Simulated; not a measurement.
# Rh2Bi4, r2SCAN: a self-consistent calculation at fixed positions

Program: an electronic-structure code (development build), plane waves with its own PAW datasets. The cell is a known structure type with other elements put in, at an estimated volume. It was generated, and needn't be a real material.

## Input

Lengths are in Å, energies in eV and positions fractional. Keys for the starting density, mixing and convergence are left out.

```yaml
crystal:
  lattice:
    - [-3.43607352, 3.43607352, 2.9250419]
    - [3.43607352, -3.43607352, 2.9250419]
    - [3.43607352, 3.43607352, -2.9250419]
  atoms:
    - { symbol: Rh, position: [0.25, 0.25, 0.0] }
    - { symbol: Rh, position: [0.75, 0.75, 0.0] }
    - { symbol: Bi, position: [0.6636, 0.1636, 0.8272] }
    - { symbol: Bi, position: [0.1636, 0.3364, 0.5] }
    - { symbol: Bi, position: [0.3364, 0.8364, 0.1728] }
    - { symbol: Bi, position: [0.8364, 0.6636, 0.5] }
kpoints:
  mp_grid: { grid: [4, 4, 4], shift: [0.5, 0.5, 0.5] }
magnetization:
  spin_polarized: false
scf:
  occupations: { method: fermi_dirac, width: 0.0358 }
  lower_state_search: "off"
hamiltonian:
  pseudopotentials: { kind: paw }
  xc: r2scan
basis:
  ecutwfc: 500
```

## Result

- Free energy: -62474.9306 eV per cell, -10412.4884 eV per atom (its zero depends on the PAW datasets)
- Energy extrapolated to zero smearing: -62474.9195 eV per cell
- Valence electrons: 94
- k-points at the start of the run: 11
- Spin: not polarised

Electrons near each atom are the smooth valence density's integral over a sphere (radii in Å: Rh 1.40, Bi 1.40). The spheres may overlap, only waves up to 11 Å⁻¹ are summed, and the values aren't ionic charges.

| Atom | Electrons |
|---|---|
| Rh 1 | 16.22 |
| Rh 2 | 16.22 |
| Bi 3 | 12.83 |
| Bi 4 | 12.83 |
| Bi 5 | 12.83 |
| Bi 6 | 12.83 |

Long-wave Fourier components of the smooth valence density, as its integral over the cell times exp(-iG·r), in electrons:

| h k l | d, Å | Re | Im |
|---|---|---|---|
| 0 0 1 | 4.859 | 16.2 | 0.00 |
| 1 -1 0 | 4.859 | 16.2 | 0.00 |
| 1 -1 1 | 3.436 | 7.10 | 0.00 |
| 1 -1 -1 | 3.436 | 7.10 | 0.00 |
| 1 1 -1 | 2.925 | 9.59 | 0.00 |
| 0 1 1 | 2.721 | 21.3 | 0.00 |
| 0 1 -2 | 2.721 | -21.3 | 0.00 |
| 1 0 1 | 2.721 | -21.3 | 0.00 |
| 1 0 -2 | 2.721 | 21.3 | 0.00 |
| 1 -2 0 | 2.721 | -21.3 | 0.00 |
| 1 -2 1 | 2.721 | 21.3 | 0.00 |
| 2 -1 0 | 2.721 | 21.3 | 0.00 |
| 2 -1 -1 | 2.721 | -21.3 | 0.00 |
| 0 2 -1 | 2.506 | -24.8 | 0.00 |

This state isn't known to be the ground state.
